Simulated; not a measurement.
# Ca2Sb2Tl2, r2SCAN with spin-orbit coupling: a self-consistent calculation at fixed positions

Program: an electronic-structure code (development build), plane waves with its own PAW datasets. The cell is a known structure type with other elements put in, then strained and with its atoms displaced. It was generated, and needn't be a real material.

## Input

Lengths are in Å, energies in eV and positions fractional. Keys for the starting density, mixing and convergence are left out.

```yaml
crystal:
  lattice:
    - [4.891674, -0.012178, 0.030237]
    - [-2.456384, 4.224717, 0.010097]
    - [0.055338, 0.053287, 8.910338]
  atoms:
    - { symbol: Ca, position: [0.027085, 0.030668, 0.995425] }
    - { symbol: Ca, position: [0.992959, 0.91525, 0.464431] }
    - { symbol: Sb, position: [0.34658, 0.703906, 0.738264] }
    - { symbol: Sb, position: [0.652181, 0.287833, 0.251412] }
    - { symbol: Tl, position: [0.322928, 0.671171, 0.253475] }
    - { symbol: Tl, position: [0.645016, 0.354768, 0.78079] }
kpoints:
  mp_grid: { grid: [4, 4, 2], shift: [0.5, 0.5, 0.0] }
magnetization:
  noncollinear: true
  spin_orbit: true
scf:
  occupations: { method: fermi_dirac }
hamiltonian:
  pseudopotentials: { kind: paw_fr }
  xc: r2scan
basis:
  ecutwfc: 500
```

## Result

- Free energy: -39471.6690 eV per cell, -6578.6115 eV per atom (its zero depends on the PAW datasets)
- Energy extrapolated to zero smearing: -39471.6156 eV per cell
- Valence electrons: 76
- k-points at the start of the run: 16
- Spin: spinor wavefunctions, with every site's spin moment under 0.01 μB

Electrons near each atom are the smooth valence density's integral over a sphere (radii in Å: Ca 1.40, Sb 1.40, Tl 1.40). The spheres may overlap, only waves up to 11 Å⁻¹ are summed, and the values aren't ionic charges.

| Atom | Electrons |
|---|---|
| Ca 1 | 8.31 |
| Ca 2 | 8.34 |
| Sb 3 | 13.17 |
| Sb 4 | 13.24 |
| Tl 5 | 11.54 |
| Tl 6 | 11.47 |

Long-wave Fourier components of the smooth valence density, as its integral over the cell times exp(-iG·r), in electrons:

| h k l | d, Å | Re | Im |
|---|---|---|---|
| 0 0 1 | 8.909 | 1.11 | -2.03 |
| 0 0 2 | 4.455 | -27.6 | 6.11 |
| 1 -1 0 | 4.241 | -9.02 | -4.23 |
| 1 0 0 | 4.222 | -8.83 | -1.96 |
| 0 1 0 | 4.218 | -3.09 | 2.91 |
| 1 0 1 | 3.840 | 2.63 | -1.90 |
| 1 -1 1 | 3.836 | -0.53 | 2.95 |
| 0 1 1 | 3.830 | -5.16 | -9.43 |
| 1 -1 -1 | 3.822 | 2.87 | -1.26 |
| 0 1 -1 | 3.795 | 5.61 | -4.05 |
| 1 0 -1 | 3.791 | -3.40 | 3.21 |
| 1 0 2 | 3.090 | 25.1 | 2.01 |
| 0 1 2 | 3.082 | 24.1 | 1.62 |
| 1 -1 2 | 3.079 | 32.1 | 0.48 |

This state isn't known to be the ground state.
